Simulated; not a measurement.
# Co2Sb2Mn2, PBE: a self-consistent calculation at fixed positions

Program: an electronic-structure code (development build), plane waves with its own PAW datasets. The cell is a known structure type with other elements put in, then strained and with its atoms displaced. It was generated, and needn't be a real material.

## Input

Lengths are in Å, energies in eV and positions fractional. Keys for the starting density, mixing and convergence are left out.

```yaml
crystal:
  lattice:
    - [4.02487, 0.014008, 0.067417]
    - [0.014008, 3.872664, 0.008654]
    - [0.107976, 0.01386, 6.255549]
  atoms:
    - { symbol: Co, position: [0.989562, 0.984915, 0.014897] }
    - { symbol: Co, position: [0.48671, 0.491574, 0.003589] }
    - { symbol: Sb, position: [0.010561, 0.504744, 0.746893] }
    - { symbol: Sb, position: [0.502356, 0.004132, 0.249288] }
    - { symbol: Mn, position: [0.023496, 0.524565, 0.313414] }
    - { symbol: Mn, position: [0.500833, 0.995937, 0.677109] }
kpoints:
  mp_grid: { grid: [5, 5, 3], shift: [0.0, 0.0, 0.5] }
magnetization:
  spin_polarized: false
scf:
  occupations: { method: fermi_dirac }
  lower_state_search: "off"
hamiltonian:
  pseudopotentials: { kind: paw }
  xc: pbe
basis:
  ecutwfc: 420
```

## Result

- Free energy: -31016.3338 eV per cell, -5169.3890 eV per atom (its zero depends on the PAW datasets)
- Energy extrapolated to zero smearing: -31016.0878 eV per cell
- Valence electrons: 94
- k-points at the start of the run: 38
- Spin: not polarised

Electrons near each atom are the smooth valence density's integral over a sphere (radii in Å: Co 1.39, Sb 1.40, Mn 1.40). The spheres may overlap, only waves up to 11 Å⁻¹ are summed, and the values aren't ionic charges.

| Atom | Electrons |
|---|---|
| Co 1 | 16.91 |
| Co 2 | 16.90 |
| Sb 3 | 13.34 |
| Sb 4 | 13.45 |
| Mn 5 | 14.35 |
| Mn 6 | 14.26 |

Long-wave Fourier components of the smooth valence density, as its integral over the cell times exp(-iG·r), in electrons:

| h k l | d, Å | Re | Im |
|---|---|---|---|
| 0 0 1 | 6.253 | 19.9 | -2.17 |
| 1 0 0 | 4.023 | -0.14 | -2.55 |
| 0 1 0 | 3.873 | 0.11 | 2.78 |
| 1 0 1 | 3.437 | -0.34 | -1.24 |
| 1 0 -1 | 3.332 | 1.11 | 2.11 |
| 0 1 1 | 3.299 | 0.37 | -0.38 |
| 0 1 -1 | 3.286 | -1.40 | -0.12 |
| 0 0 2 | 3.126 | -6.69 | -4.29 |
| 1 1 0 | 2.800 | -12.0 | 7.55 |
| 1 -1 0 | 2.780 | -12.1 | 0.47 |
| 1 1 1 | 2.581 | 33.1 | 0.97 |
| 1 -1 1 | 2.560 | 30.1 | -1.19 |
| 1 1 -1 | 2.530 | 27.6 | 3.86 |
| 1 -1 -1 | 2.521 | 31.1 | 1.00 |

This state isn't known to be the ground state.
